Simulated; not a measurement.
# Ag4CdYb, PBE: a self-consistent calculation at fixed positions

Program: an electronic-structure code (development build), plane waves with its own PAW datasets. The cell is a known structure type with other elements put in, then strained and with its atoms displaced. It was generated, and needn't be a real material.

## Input

Lengths are in Å, energies in eV and positions fractional. Keys for the starting density, mixing and convergence are left out.

```yaml
crystal:
  lattice:
    - [0.089028, 3.777687, 3.684581]
    - [3.894928, -0.043739, 3.817348]
    - [3.853364, 3.86889, -0.002175]
  atoms:
    - { symbol: Ag, position: [0.377538, 0.37985, 0.369405] }
    - { symbol: Ag, position: [0.877129, 0.381847, 0.36777] }
    - { symbol: Ag, position: [0.361501, 0.387218, 0.878653] }
    - { symbol: Ag, position: [0.364891, 0.882799, 0.373268] }
    - { symbol: Cd, position: [0.997371, 0.008057, 0.002168] }
    - { symbol: Yb, position: [0.744967, 0.750418, 0.755154] }
kpoints:
  mp_grid: { grid: [4, 4, 4], shift: [0.0, 0.0, 0.5] }
magnetization:
  spin_polarized: false
scf:
  occupations: { method: fermi_dirac }
  lower_state_search: "off"
hamiltonian:
  pseudopotentials: { kind: paw }
  xc: pbe
basis:
  ecutwfc: 420
```

## Result

- Free energy: -52412.4479 eV per cell, -8735.4080 eV per atom (its zero depends on the PAW datasets)
- Energy extrapolated to zero smearing: -52412.3623 eV per cell
- Valence electrons: 120
- k-points at the start of the run: 32
- Spin: not polarised

Electrons near each atom are the smooth valence density's integral over a sphere (radii in Å: Ag 1.40, Cd 1.40, Yb 1.40). The spheres may overlap, only waves up to 11 Å⁻¹ are summed, and the values aren't ionic charges.

| Atom | Electrons |
|---|---|
| Ag 1 | 18.29 |
| Ag 2 | 18.33 |
| Ag 3 | 18.30 |
| Ag 4 | 18.27 |
| Cd 5 | 18.74 |
| Yb 6 | 22.06 |

Long-wave Fourier components of the smooth valence density, as its integral over the cell times exp(-iG·r), in electrons:

| h k l | d, Å | Re | Im |
|---|---|---|---|
| 0 1 0 | 4.482 | -6.70 | -2.06 |
| 0 0 1 | 4.415 | -3.69 | -3.84 |
| 1 1 1 | 4.412 | -5.81 | 1.46 |
| 1 0 0 | 4.276 | -4.50 | -3.59 |
| 1 0 1 | 3.843 | -3.10 | 0.05 |
| 0 1 1 | 3.828 | -5.25 | -0.26 |
| 1 1 0 | 3.749 | -3.13 | -1.05 |
| 0 1 -1 | 2.733 | 28.0 | -0.47 |
| 1 1 2 | 2.730 | 28.0 | -0.33 |
| 1 2 1 | 2.726 | 27.9 | -2.26 |
| 1 -1 0 | 2.694 | 27.6 | 1.74 |
| 2 1 1 | 2.637 | 27.2 | 2.44 |
| 1 0 -1 | 2.633 | 27.3 | 0.80 |
| 1 0 2 | 2.336 | 25.4 | -27.4 |

This state isn't known to be the ground state.
